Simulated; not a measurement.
# Ta4Te4Se4Ga, PBE: a self-consistent calculation at fixed positions

Program: an electronic-structure code (development build), plane waves with its own PAW datasets. The cell is strained, with displaced atoms. It was generated, and needn't be a real material.

## Input

Lengths are in Å, energies in eV and positions fractional. Keys for the starting density, mixing and convergence are left out.

```yaml
crystal:
  lattice:
    - [-0.03593, 5.484575, 5.4758]
    - [5.456861, -0.012083, 5.451953]
    - [5.481364, 5.485231, -0.036586]
  atoms:
    - { symbol: Ta, position: [0.621617, 0.576296, 0.590465] }
    - { symbol: Ta, position: [0.195382, 0.59133, 0.595328] }
    - { symbol: Ta, position: [0.57681, 0.626964, 0.200069] }
    - { symbol: Ta, position: [0.610589, 0.211536, 0.582649] }
    - { symbol: Te, position: [0.863618, 0.862416, 0.861823] }
    - { symbol: Te, position: [0.413432, 0.869512, 0.866154] }
    - { symbol: Te, position: [0.881041, 0.876341, 0.387232] }
    - { symbol: Te, position: [0.872373, 0.413302, 0.840558] }
    - { symbol: Se, position: [0.353358, 0.379455, 0.378213] }
    - { symbol: Se, position: [0.902871, 0.366562, 0.36204] }
    - { symbol: Se, position: [0.369043, 0.368092, 0.908058] }
    - { symbol: Se, position: [0.343087, 0.897647, 0.360779] }
    - { symbol: Ga, position: [0.967494, 0.998949, 0.009423] }
kpoints:
  mp_grid: { grid: [3, 3, 3], shift: [0.0, 0.0, 0.0] }
magnetization:
  spin_polarized: false
scf:
  occupations: { method: cold, width: 0.2935 }
  lower_state_search: "off"
hamiltonian:
  pseudopotentials: { kind: paw }
  xc: pbe
basis:
  ecutwfc: 420
```

## Result

- Free energy: -93314.2402 eV per cell, -7178.0185 eV per atom (its zero depends on the PAW datasets)
- Energy extrapolated to zero smearing: -93314.2364 eV per cell
- Valence electrons: 193
- k-points at the start of the run: 14
- Spin: not polarised

Electrons near each atom are the smooth valence density's integral over a sphere (radii in Å: Ta 1.40, Te 1.40, Se 1.40, Ga 1.40). The spheres may overlap, only waves up to 11 Å⁻¹ are summed, and the values aren't ionic charges.

| Atom | Electrons |
|---|---|
| Ta 1 | 11.14 |
| Ta 2 | 11.27 |
| Ta 3 | 11.22 |
| Ta 4 | 11.18 |
| Te 5 | 14.26 |
| Te 6 | 14.17 |
| Te 7 | 14.27 |
| Te 8 | 14.25 |
| Se 9 | 15.26 |
| Se 10 | 15.20 |
| Se 11 | 15.03 |
| Se 12 | 15.18 |
| Ga 13 | 12.22 |

Long-wave Fourier components of the smooth valence density, as its integral over the cell times exp(-iG·r), in electrons:

| h k l | d, Å | Re | Im |
|---|---|---|---|
| 0 0 1 | 6.359 | -14.4 | 5.75 |
| 1 0 0 | 6.358 | -8.53 | 8.48 |
| 0 1 0 | 6.321 | -14.0 | 8.75 |
| 1 1 1 | 6.303 | -16.4 | -10.7 |
| 1 0 1 | 5.491 | 3.25 | 1.41 |
| 0 1 1 | 5.487 | 19.1 | -0.05 |
| 1 1 0 | 5.482 | 13.7 | 2.45 |
| 1 0 -1 | 3.900 | 14.3 | 2.56 |
| 1 -1 0 | 3.885 | 14.2 | 2.73 |
| 0 1 -1 | 3.884 | 15.5 | 7.27 |
| 1 1 2 | 3.877 | 14.9 | 8.82 |
| 2 1 1 | 3.875 | 12.7 | 5.45 |
| 1 2 1 | 3.857 | 15.4 | -4.49 |
| 1 -1 -1 | 3.320 | 14.7 | 13.1 |

This state isn't known to be the ground state.
